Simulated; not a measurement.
# NbF6Be2, a composed functional: a self-consistent calculation at fixed positions

Program: an electronic-structure code (development build), plane waves with its own PAW datasets. The cell is a known structure type with other elements put in, at an estimated volume. It was generated, and needn't be a real material.

## Input

Lengths are in Å, energies in eV and positions fractional. Keys for the starting density, mixing and convergence are left out.

```yaml
crystal:
  lattice:
    - [2.407498, 4.169909, 0.0]
    - [-2.407498, 4.169909, 0.0]
    - [0.0, 0.0, 4.479148]
  atoms:
    - { symbol: Nb, position: [0.0, 0.0, 0.0] }
    - { symbol: F, position: [0.329, 0.671, 0.259] }
    - { symbol: F, position: [0.0, 0.329, 0.259] }
    - { symbol: F, position: [0.671, 0.0, 0.259] }
    - { symbol: F, position: [0.0, 0.671, 0.741] }
    - { symbol: F, position: [0.671, 0.329, 0.741] }
    - { symbol: F, position: [0.329, 0.0, 0.741] }
    - { symbol: Be, position: [0.3333, 0.3334, 0.5] }
    - { symbol: Be, position: [0.6667, 0.6666, 0.5] }
kpoints:
  mp_grid: { grid: [3, 3, 2], shift: [0, 0, 0] }
magnetization:
  spin_polarized: false
scf:
  occupations: { method: fermi_dirac }
hamiltonian:
  pseudopotentials: { kind: paw }
  xc:
    exchange: pbe
    correlation: pbe
    exx: { coeff: 0.173, omega: 0.29 }
basis:
  ecutwfc: 420
```

## Result

The hybrid ran on the mesh above. Its free energy and density were then corrected to a 4×4×4 mesh, by adding the change that a PBE run showed between the two meshes.

- Free energy: -9589.3877 eV per cell, -1065.4875 eV per atom (its zero depends on the PAW datasets)
- Valence electrons: 59
- k-points at the start of the run: 8
- Spin: not polarised

Electrons near each atom are the smooth valence density's integral over a sphere (radii in Å: Nb 1.40, F 0.96, Be 1.31). The spheres may overlap, only waves up to 11 Å⁻¹ are summed, and the values aren't ionic charges.

| Atom | Electrons |
|---|---|
| Nb 1 | 12.41 |
| F 2 | 6.81 |
| F 3 | 6.81 |
| F 4 | 6.81 |
| F 5 | 6.81 |
| F 6 | 6.81 |
| F 7 | 6.81 |
| Be 8 | 1.97 |
| Be 9 | 1.97 |

Long-wave Fourier components of the smooth valence density, as its integral over the cell times exp(-iG·r), in electrons:

| h k l | d, Å | Re | Im |
|---|---|---|---|
| 0 0 1 | 4.479 | 5.59 | 0.00 |
| 1 0 0 | 4.170 | 8.77 | 0.00 |
| 1 1 0 | 4.170 | 8.77 | 0.00 |
| 0 1 0 | 4.170 | 8.77 | 0.00 |
| 1 0 1 | 3.052 | 7.37 | 0.00 |
| 1 0 -1 | 3.052 | 7.37 | 0.00 |
| 1 1 1 | 3.052 | 7.37 | 0.00 |
| 1 1 -1 | 3.052 | 7.37 | 0.00 |
| 0 1 1 | 3.052 | 7.37 | 0.00 |
| 0 1 -1 | 3.052 | 7.37 | 0.00 |
| 2 1 0 | 2.408 | -8.81 | 0.00 |
| 1 -1 0 | 2.408 | -8.81 | 0.00 |
| 1 2 0 | 2.408 | -8.81 | 0.00 |
| 0 0 2 | 2.240 | -21.6 | 0.00 |

This state isn't known to be the ground state.
